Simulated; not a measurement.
# Be3Au3Ho3, a composed functional: a self-consistent calculation at fixed positions

Program: an electronic-structure code (development build), plane waves with its own PAW datasets. The cell is a known structure type with other elements put in, then strained and with its atoms displaced. It was generated, and needn't be a real material.

## Input

Lengths are in Å, energies in eV and positions fractional. Keys for the starting density, mixing and convergence are left out.

```yaml
crystal:
  lattice:
    - [3.456801, 5.931618, -0.078188]
    - [-3.551041, 5.986027, 0.017671]
    - [-0.05231, -0.019066, 3.945235]
  atoms:
    - { symbol: Be, position: [0.718506, 0.229789, 0.493419] }
    - { symbol: Be, position: [0.256901, 0.991756, 0.463707] }
    - { symbol: Be, position: [0.966431, 0.762401, 0.53723] }
    - { symbol: Au, position: [0.979531, 0.008665, 0.997074] }
    - { symbol: Au, position: [0.3427, 0.33886, 0.494362] }
    - { symbol: Au, position: [0.678929, 0.656148, 0.454767] }
    - { symbol: Ho, position: [0.396563, 0.604817, 0.989335] }
    - { symbol: Ho, position: [0.568801, 0.995634, 0.97648] }
    - { symbol: Ho, position: [0.981289, 0.412535, 0.001559] }
kpoints:
  mp_grid: { grid: [3, 3, 5], shift: [0.0, 0.5, 0.5] }
magnetization:
  spin_polarized: false
scf:
  occupations: { method: fermi_dirac }
  lower_state_search: standard
hamiltonian:
  pseudopotentials: { kind: paw }
  xc: { exchange: r2scan, correlation: pbe }
basis:
  ecutwfc: 500
```

## Result

- Free energy: -73745.8508 eV per cell, -8193.9834 eV per atom (its zero depends on the PAW datasets)
- Energy extrapolated to zero smearing: -73745.2963 eV per cell
- Valence electrons: 126
- k-points at the start of the run: 23
- Spin: not polarised

Electrons near each atom are the smooth valence density's integral over a sphere (radii in Å: Be 1.31, Au 1.40, Ho 1.40). The spheres may overlap, only waves up to 11 Å⁻¹ are summed, and the values aren't ionic charges.

| Atom | Electrons |
|---|---|
| Be 1 | 1.77 |
| Be 2 | 1.62 |
| Be 3 | 1.69 |
| Au 4 | 18.00 |
| Au 5 | 18.10 |
| Au 6 | 18.16 |
| Ho 7 | 18.99 |
| Ho 8 | 19.02 |
| Ho 9 | 19.01 |

Long-wave Fourier components of the smooth valence density, as its integral over the cell times exp(-iG·r), in electrons:

| h k l | d, Å | Re | Im |
|---|---|---|---|
| 0 1 0 | 6.081 | -11.5 | 1.05 |
| 1 0 0 | 5.998 | -11.8 | 2.29 |
| 1 1 0 | 5.958 | -10.5 | -1.77 |
| 0 0 1 | 3.944 | 30.8 | -1.04 |
| 1 -1 0 | 3.503 | 15.6 | 25.8 |
| 1 2 0 | 3.479 | 18.6 | 26.3 |
| 2 1 0 | 3.432 | 24.8 | -29.3 |
| 1 0 -1 | 3.339 | 12.1 | 0.67 |
| 0 1 1 | 3.337 | 17.8 | 5.43 |
| 1 1 -1 | 3.304 | 17.6 | -5.09 |
| 0 1 -1 | 3.282 | 14.3 | -2.18 |
| 1 1 1 | 3.273 | 9.57 | -2.45 |
| 1 0 1 | 3.253 | 16.5 | -0.56 |
| 0 2 0 | 3.041 | 24.8 | -1.93 |

This state isn't known to be the ground state.
